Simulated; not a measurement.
# Cu2HoSi2, PBE: a self-consistent calculation at fixed positions

Program: an electronic-structure code (development build), plane waves with its own PAW datasets. The cell is a known structure type with other elements put in, then strained and with its atoms displaced. It was generated, and needn't be a real material.

## Input

Lengths are in Å, energies in eV and positions fractional. Keys for the starting density, mixing and convergence are left out.

```yaml
crystal:
  lattice:
    - [0.020782, 4.012576, 0.026795]
    - [4.056549, 0.020782, -0.027067]
    - [2.069861, 1.985797, -4.848361]
  atoms:
    - { symbol: Cu, position: [0.770558, 0.269357, 0.508802] }
    - { symbol: Cu, position: [0.259324, 0.77207, 0.474636] }
    - { symbol: Ho, position: [0.990681, 0.944877, 0.061695] }
    - { symbol: Si, position: [0.387149, 0.40208, 0.244552] }
    - { symbol: Si, position: [0.68546, 0.67603, 0.74558] }
kpoints:
  mp_grid: { grid: [5, 5, 4], shift: [0.0, 0.0, 0.5] }
magnetization:
  spin_polarized: false
scf:
  occupations: { method: fermi_dirac }
  lower_state_search: "off"
hamiltonian:
  pseudopotentials: { kind: paw }
  xc: pbe
basis:
  ecutwfc: 420
```

## Result

- Free energy: -25840.8782 eV per cell, -5168.1756 eV per atom (its zero depends on the PAW datasets)
- Energy extrapolated to zero smearing: -25840.5369 eV per cell
- Valence electrons: 67
- k-points at the start of the run: 50
- Spin: not polarised

Electrons near each atom are the smooth valence density's integral over a sphere (radii in Å: Cu 1.40, Ho 1.40, Si 1.40). The spheres may overlap, only waves up to 11 Å⁻¹ are summed, and the values aren't ionic charges.

| Atom | Electrons |
|---|---|
| Cu 1 | 18.89 |
| Cu 2 | 18.95 |
| Ho 3 | 19.02 |
| Si 4 | 3.69 |
| Si 5 | 3.66 |

Long-wave Fourier components of the smooth valence density, as its integral over the cell times exp(-iG·r), in electrons:

| h k l | d, Å | Re | Im |
|---|---|---|---|
| 0 0 1 | 4.848 | -17.7 | -8.34 |
| 0 1 1 | 3.760 | 16.0 | -0.27 |
| 1 0 0 | 3.725 | 14.5 | 1.29 |
| 0 1 0 | 3.724 | 12.5 | 5.82 |
| 1 0 1 | 3.690 | 7.26 | -4.24 |
| 1 1 1 | 2.867 | -13.1 | 4.24 |
| 1 -1 0 | 2.838 | -14.0 | -4.69 |
| 0 1 2 | 2.544 | 6.15 | -4.99 |
| 1 0 -1 | 2.533 | 13.5 | 4.62 |
| 0 1 -1 | 2.511 | 6.52 | 8.24 |
| 1 0 2 | 2.501 | 16.0 | -7.77 |
| 1 -1 -1 | 2.469 | 37.7 | 0.76 |
| 1 1 0 | 2.468 | 36.1 | -1.09 |
| 1 1 2 | 2.468 | 36.3 | -7.35 |

This state isn't known to be the ground state.
